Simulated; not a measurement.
# Zn2As2Ca, a composed functional: a self-consistent calculation at fixed positions

Program: an electronic-structure code (development build), plane waves with its own PAW datasets. The cell is a known structure type with other elements put in, then strained and with its atoms displaced. It was generated, and needn't be a real material.

## Input

Lengths are in Å, energies in eV and positions fractional. Keys for the starting density, mixing and convergence are left out.

```yaml
crystal:
  lattice:
    - [2.040892, 3.571529, 0.013796]
    - [-2.030499, 3.565529, 0.006396]
    - [0.012527, 0.019735, 6.857566]
  atoms:
    - { symbol: Zn, position: [0.370173, 0.26146, 0.665605] }
    - { symbol: Zn, position: [0.659259, 0.635667, 0.358376] }
    - { symbol: As, position: [0.354335, 0.255073, 0.231857] }
    - { symbol: As, position: [0.617809, 0.725189, 0.763764] }
    - { symbol: Ca, position: [0.038289, 0.001282, 0.004593] }
kpoints:
  mp_grid: { grid: [3, 3, 2], shift: [0, 0, 0] }
magnetization:
  spin_polarized: false
scf:
  occupations: { method: fermi_dirac }
hamiltonian:
  pseudopotentials: { kind: paw }
  xc:
    exchange: pbe
    correlation: pbe
    exx: [{ coeff: 0.306, omega: 0.704 }, { coeff: 0.11 }]
basis:
  ecutwfc: 420
```

## Result

The hybrid ran on the mesh above. Its free energy and density were then corrected to a 5×5×3 mesh, by adding the change that a PBE run showed between the two meshes.

- Free energy: -18172.0829 eV per cell, -3634.4166 eV per atom (its zero depends on the PAW datasets)
- Valence electrons: 64
- k-points at the start of the run: 10
- Spin: not polarised

Electrons near each atom are the smooth valence density's integral over a sphere (radii in Å: Zn 1.40, As 1.40, Ca 1.40). The spheres may overlap, only waves up to 11 Å⁻¹ are summed, and the values aren't ionic charges.

| Atom | Electrons |
|---|---|
| Zn 1 | 11.57 |
| Zn 2 | 11.25 |
| As 3 | 14.31 |
| As 4 | 14.56 |
| Ca 5 | 8.65 |

Long-wave Fourier components of the smooth valence density, as its integral over the cell times exp(-iG·r), in electrons:

| h k l | d, Å | Re | Im |
|---|---|---|---|
| 0 0 1 | 6.857 | -1.11 | 0.71 |
| 1 1 0 | 3.568 | -17.5 | -5.92 |
| 1 0 0 | 3.541 | -20.1 | -1.81 |
| 0 1 0 | 3.532 | -2.35 | -2.38 |
| 0 0 2 | 3.429 | -21.6 | 0.02 |
| 1 1 1 | 3.173 | 12.0 | -0.50 |
| 1 1 -1 | 3.158 | 5.41 | 1.63 |
| 1 0 1 | 3.154 | 6.00 | -6.17 |
| 0 1 -1 | 3.140 | 17.7 | -2.57 |
| 0 1 1 | 3.139 | 1.29 | 2.35 |
| 1 0 -1 | 3.139 | 14.3 | -0.13 |
| 1 1 2 | 2.479 | 33.2 | 2.34 |
| 1 0 2 | 2.471 | 5.87 | 1.53 |
| 1 1 -2 | 2.465 | 4.46 | -3.39 |

This state isn't known to be the ground state.
